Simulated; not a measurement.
# Tl2Ga2Se4, r2SCAN: a self-consistent calculation at fixed positions

Program: an electronic-structure code (development build), plane waves with its own PAW datasets. The cell is a slab in vacuum. It was generated, and needn't be a real material.

## Input

Lengths are in Å, energies in eV and positions fractional. Keys for the starting density, mixing and convergence are left out.

```yaml
crystal:
  lattice:
    - [6.689544, 0.0, 0.0]
    - [1.594194, -6.312098, 0.0]
    - [0.0, 0.0, 20.5465354]
  atoms:
    - { symbol: Tl, position: [0.264742, 0.297427, 0.56610164] }
    - { symbol: Tl, position: [0.089, 0.111312, 0.43555332] }
    - { symbol: Ga, position: [0.767159, 0.807297, 0.56212629] }
    - { symbol: Ga, position: [0.60472, 0.60229, 0.43857287] }
    - { symbol: Se, position: [0.931772, 0.660509, 0.4605282] }
    - { symbol: Se, position: [0.558478, 0.267572, 0.41369505] }
    - { symbol: Se, position: [0.417365, 0.779442, 0.5381072] }
    - { symbol: Se, position: [0.802938, 0.160292, 0.58630495] }
kpoints:
  mp_grid: { grid: [3, 3, 1], shift: [0.0, 0.5, 0.0] }
magnetization:
  spin_polarized: false
scf:
  occupations: { method: fermi_dirac, width: 0.0224 }
  lower_state_search: "off"
hamiltonian:
  pseudopotentials: { kind: paw }
  xc: r2scan
efield:
  axis: 3
  dipole_correction: true
basis:
  ecutwfc: 500
```

## Result

- Free energy: -52412.2158 eV per cell, -6551.5270 eV per atom (its zero depends on the PAW datasets)
- Energy extrapolated to zero smearing: -52412.2158 eV per cell
- Valence electrons: 116
- k-points at the start of the run: 5
- Spin: not polarised

Electrons near each atom are the smooth valence density's integral over a sphere (radii in Å: Tl 1.40, Ga 1.40, Se 1.40). The spheres may overlap, only waves up to 11 Å⁻¹ are summed, and the values aren't ionic charges.

| Atom | Electrons |
|---|---|
| Tl 1 | 11.11 |
| Tl 2 | 11.11 |
| Ga 3 | 11.92 |
| Ga 4 | 12.00 |
| Se 5 | 15.05 |
| Se 6 | 14.92 |
| Se 7 | 15.01 |
| Se 8 | 14.88 |

Long-wave Fourier components of the smooth valence density, as the integral over the cell of the density times exp(-iG·r), in electrons:

| h k l | d, Å | Re | Im |
|---|---|---|---|
| 0 0 1 | 20.547 | -105 | 0.04 |
| 0 0 2 | 10.273 | 76.0 | -0.02 |
| 0 0 3 | 6.849 | -37.2 | -0.10 |
| 1 0 0 | 6.486 | -8.04 | 20.0 |
| 0 1 0 | 6.312 | 1.11 | -0.14 |
| 1 0 1 | 6.185 | 6.00 | -14.0 |
| 1 0 -1 | 6.185 | 7.71 | -20.3 |
| 0 1 1 | 6.034 | -1.91 | 4.76 |
| 0 1 -1 | 6.034 | 1.29 | -11.1 |
| 1 0 2 | 5.484 | -2.98 | 5.68 |
| 1 0 -2 | 5.484 | -4.46 | 13.7 |
| 0 1 2 | 5.378 | 1.13 | -2.42 |
| 0 1 -2 | 5.378 | -4.56 | 25.7 |
| 1 1 0 | 5.205 | -0.03 | -1.23 |

This state isn't known to be the ground state.
